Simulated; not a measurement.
# AsOSCF4, r2SCAN: a self-consistent calculation at fixed positions

Program: an electronic-structure code (development build), plane waves with its own PAW datasets. The system is an isolated atom, molecule or cluster in a periodic box.

## Input

Lengths are in Å, energies in eV and positions fractional. Keys for the starting density, mixing and convergence are left out.

```yaml
crystal:
  lattice:
    - [13.181901, 0.0, 0.0]
    - [0.0, 10.313024, 0.0]
    - [0.0, 0.0, 11.920843]
  atoms:
    - { symbol: As, position: [0.402868455, 0.454853638, 0.631422809], spin: 0.0 }
    - { symbol: O, position: [0.517193657, 0.540746672, 0.587953576], spin: 0.0 }
    - { symbol: S, position: [0.604700366, 0.426896223, 0.545345568], spin: 0.0 }
    - { symbol: C, position: [0.59686799, 0.462483012, 0.394736749], spin: 1.0 }
    - { symbol: F, position: [0.356180013, 0.417692503, 0.498233425], spin: 0.0 }
    - { symbol: F, position: [0.325643569, 0.590348779, 0.653154622], spin: 0.0 }
    - { symbol: F, position: [0.510253263, 0.414982294, 0.352494115], spin: 0.0 }
    - { symbol: F, position: [0.674356431, 0.409651221, 0.346845378], spin: 0.0 }
kpoints:
  mp_grid: { grid: [1, 1, 1], shift: [0.0, 0.0, 0.0] }
magnetization:
  spin_polarized: true
scf:
  occupations: { method: fermi_dirac }
hamiltonian:
  pseudopotentials: { kind: paw }
  xc: r2scan
basis:
  ecutwfc: 500
```

## Result

- Free energy: -9824.4893 eV per cell, -1228.0612 eV per atom (its zero depends on the PAW datasets)
- Energy extrapolated to zero smearing: -9824.4893 eV per cell
- Valence electrons: 59
- k-points at the start of the run: 1
- Spin: collinear
- Total spin moment of the cell: about 1.0 μB

Electrons near each atom are the smooth valence density's integral over a sphere (radii in Å: As 1.40, O 0.95, S 1.32, C 1.06, F 0.96). The spheres may overlap, only waves up to 11 Å⁻¹ are summed, and the values aren't ionic charges. The spin moments are the program's own, from other spheres that don't overlap.

| Atom | Electrons | Spin moment, μB |
|---|---|---|
| As 1 | 15.16 | 0.00 |
| O 2 | 5.75 | 0.01 |
| S 3 | 5.71 | 0.05 |
| C 4 | 5.07 | 0.23 |
| F 5 | 6.75 | 0.00 |
| F 6 | 6.75 | 0.00 |
| F 7 | 6.86 | 0.07 |
| F 8 | 6.92 | 0.07 |

Long-wave Fourier components of the smooth valence density, as the integral over the cell of the density times exp(-iG·r), in electrons:

| h k l | d, Å | Re | Im |
|---|---|---|---|
| 1 0 0 | 13.182 | -42.9 | -7.09 |
| 0 0 1 | 11.921 | -42.2 | 7.32 |
| 0 1 0 | 10.313 | -51.4 | -12.6 |
| 1 0 1 | 8.842 | 47.1 | -0.03 |
| 1 0 -1 | 8.842 | 15.0 | 10.6 |
| 1 1 0 | 8.123 | 41.3 | 16.2 |
| 1 -1 0 | 8.123 | 34.1 | -3.27 |
| 0 1 1 | 7.799 | 30.2 | 2.47 |
| 0 1 -1 | 7.799 | 43.5 | 16.7 |
| 1 1 1 | 6.712 | -38.5 | -8.19 |
| 1 1 -1 | 6.712 | -18.5 | -15.5 |
| 1 -1 1 | 6.712 | -43.8 | 9.27 |
| 1 -1 -1 | 6.712 | -8.34 | -4.57 |
| 2 0 0 | 6.591 | 9.76 | 9.06 |

This state isn't known to be the ground state.
